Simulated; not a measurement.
# O8V2Yb2, PBE: a self-consistent calculation at fixed positions

Program: an electronic-structure code (development build), plane waves with its own PAW datasets. The cell is strained, with displaced atoms. It was generated, and needn't be a real material.

## Input

Lengths are in Å, energies in eV and positions fractional. Keys for the starting density, mixing and convergence are left out.

```yaml
crystal:
  lattice:
    - [-3.50817449, 3.47937362, 3.10133507]
    - [3.51608378, -3.48099177, 3.11210123]
    - [3.4985533, 3.47137058, -3.1031636]
  atoms:
    - { symbol: O, position: [0.54649418, 0.35277081, 0.18866805] }
    - { symbol: O, position: [0.11244403, 0.44883584, 0.33334183] }
    - { symbol: O, position: [0.15913024, 0.35592986, 0.79411255] }
    - { symbol: O, position: [0.09482411, 0.76891469, 0.68370341] }
    - { symbol: O, position: [0.21672137, 0.90707681, 0.31232361] }
    - { symbol: O, position: [0.63961894, 0.45572058, 0.80657037] }
    - { symbol: O, position: [0.55222876, 0.87627203, 0.65903897] }
    - { symbol: O, position: [0.66170921, 0.86150624, 0.20763585] }
    - { symbol: V, position: [0.50839976, 0.49078643, 0.99282532] }
    - { symbol: V, position: [0.25618608, 0.74644704, 0.49825564] }
    - { symbol: Yb, position: [0.98310837, 0.98576173, 0.00144056] }
    - { symbol: Yb, position: [0.75906116, 0.24012354, 0.495287] }
kpoints:
  mp_grid: { grid: [4, 4, 4], shift: [0.0, 0.0, 0.0] }
magnetization:
  spin_polarized: false
scf:
  occupations: { method: tetrahedron }
  lower_state_search: "off"
hamiltonian:
  pseudopotentials: { kind: paw }
  xc: pbe
basis:
  ecutwfc: 420
```

## Result

- Free energy: -37959.1470 eV per cell, -3163.2623 eV per atom (its zero depends on the PAW datasets)
- Valence electrons: 122
- k-points at the start of the run: 36
- Spin: not polarised

Electrons near each atom are the smooth valence density's integral over a sphere (radii in Å: O 0.95, V 1.40, Yb 1.40). The spheres may overlap, only waves up to 11 Å⁻¹ are summed, and the values aren't ionic charges.

| Atom | Electrons |
|---|---|
| O 1 | 5.85 |
| O 2 | 6.23 |
| O 3 | 5.77 |
| O 4 | 5.80 |
| O 5 | 5.81 |
| O 6 | 5.97 |
| O 7 | 6.26 |
| O 8 | 5.73 |
| V 9 | 16.11 |
| V 10 | 18.51 |
| Yb 11 | 21.93 |
| Yb 12 | 22.15 |

Long-wave Fourier components of the smooth valence density, as its integral over the cell times exp(-iG·r), in electrons:

| h k l | d, Å | Re | Im |
|---|---|---|---|
| 1 -1 0 | 4.944 | -2.18 | 2.02 |
| 0 0 1 | 4.931 | -3.19 | -0.62 |
| 0 1 0 | 4.657 | 6.06 | -3.62 |
| 1 0 -1 | 4.645 | 3.75 | -2.43 |
| 0 1 -1 | 4.634 | 5.65 | 8.90 |
| 1 0 0 | 4.631 | 6.20 | 7.62 |
| 1 -1 -1 | 3.507 | 59.7 | -6.24 |
| 1 -1 1 | 3.475 | 59.0 | -3.91 |
| 1 1 -1 | 3.107 | -0.41 | 4.13 |
| 1 -2 0 | 2.801 | 2.11 | -0.36 |
| 0 1 1 | 2.796 | 1.99 | -0.60 |
| 2 -1 -1 | 2.796 | 5.08 | 4.47 |
| 1 0 -2 | 2.792 | 3.83 | 4.74 |
| 1 -2 1 | 2.788 | 3.55 | -0.17 |

This state isn't known to be the ground state.
